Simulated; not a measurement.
# Ge4Fe6Li, PBE: a self-consistent calculation at fixed positions

Program: an electronic-structure code (development build), plane waves with its own PAW datasets. The cell is strained, with displaced atoms. It was generated, and needn't be a real material.

## Input

Lengths are in Å, energies in eV and positions fractional. Keys for the starting density, mixing and convergence are left out.

```yaml
crystal:
  lattice:
    - [0.004113, 4.990517, 0.168139]
    - [4.316697, -2.491696, -0.076822]
    - [2.86478, -0.216031, -6.719604]
  atoms:
    - { symbol: Ge, position: [0.319979, 0.663563, 0.499425] }
    - { symbol: Ge, position: [0.660445, 0.336205, 0.494133] }
    - { symbol: Ge, position: [0.11846, 0.245692, 0.876554] }
    - { symbol: Ge, position: [0.870055, 0.742517, 0.1268] }
    - { symbol: Fe, position: [0.409884, 0.804781, 0.196577] }
    - { symbol: Fe, position: [0.591219, 0.196005, 0.814066] }
    - { symbol: Li, position: [0.999674, 0.98283, 0.501977] }
    - { symbol: Fe, position: [0.595751, 0.717246, 0.80888] }
    - { symbol: Fe, position: [0.910976, 0.303247, 0.180393] }
    - { symbol: Fe, position: [0.396911, 0.293813, 0.194959] }
    - { symbol: Fe, position: [0.110543, 0.720637, 0.820042] }
kpoints:
  mp_grid: { grid: [4, 5, 3], shift: [0.5, 0.5, 0.0] }
magnetization:
  spin_polarized: false
scf:
  occupations: { method: fermi_dirac }
  lower_state_search: "off"
hamiltonian:
  pseudopotentials: { kind: paw }
  xc: pbe
basis:
  ecutwfc: 420
```

## Result

- Free energy: -44261.1055 eV per cell, -4023.7369 eV per atom (its zero depends on the PAW datasets)
- Energy extrapolated to zero smearing: -44260.7160 eV per cell
- Valence electrons: 155
- k-points at the start of the run: 30
- Spin: not polarised

Electrons near each atom are the smooth valence density's integral over a sphere (radii in Å: Ge 1.40, Fe 1.40, Li 1.40). The spheres may overlap, only waves up to 11 Å⁻¹ are summed, and the values aren't ionic charges.

| Atom | Electrons |
|---|---|
| Ge 1 | 13.23 |
| Ge 2 | 13.14 |
| Ge 3 | 13.60 |
| Ge 4 | 13.72 |
| Fe 5 | 16.17 |
| Fe 6 | 16.02 |
| Li 7 | 3.07 |
| Fe 8 | 15.98 |
| Fe 9 | 16.00 |
| Fe 10 | 16.04 |
| Fe 11 | 15.97 |

Long-wave Fourier components of the smooth valence density, as its integral over the cell times exp(-iG·r), in electrons:

| h k l | d, Å | Re | Im |
|---|---|---|---|
| 0 0 1 | 6.713 | 23.6 | -1.18 |
| 1 0 0 | 4.275 | -15.2 | -1.99 |
| 0 1 1 | 4.220 | -1.12 | 2.75 |
| 1 -1 0 | 4.170 | -14.9 | 0.10 |
| 1 -1 -1 | 4.047 | 8.24 | 1.55 |
| 0 1 0 | 3.974 | -13.7 | 0.93 |
| 1 0 1 | 3.887 | 10.7 | 0.46 |
| 1 0 -1 | 3.378 | 14.5 | 1.03 |
| 0 0 2 | 3.357 | -29.6 | 2.47 |
| 0 1 2 | 3.272 | -3.22 | 1.19 |
| 1 -1 1 | 3.189 | 12.0 | 0.47 |
| 1 -1 -2 | 3.029 | 6.48 | -0.09 |
| 0 1 -1 | 2.951 | 13.4 | -3.33 |
| 1 0 2 | 2.862 | 15.2 | -1.15 |

This state isn't known to be the ground state.
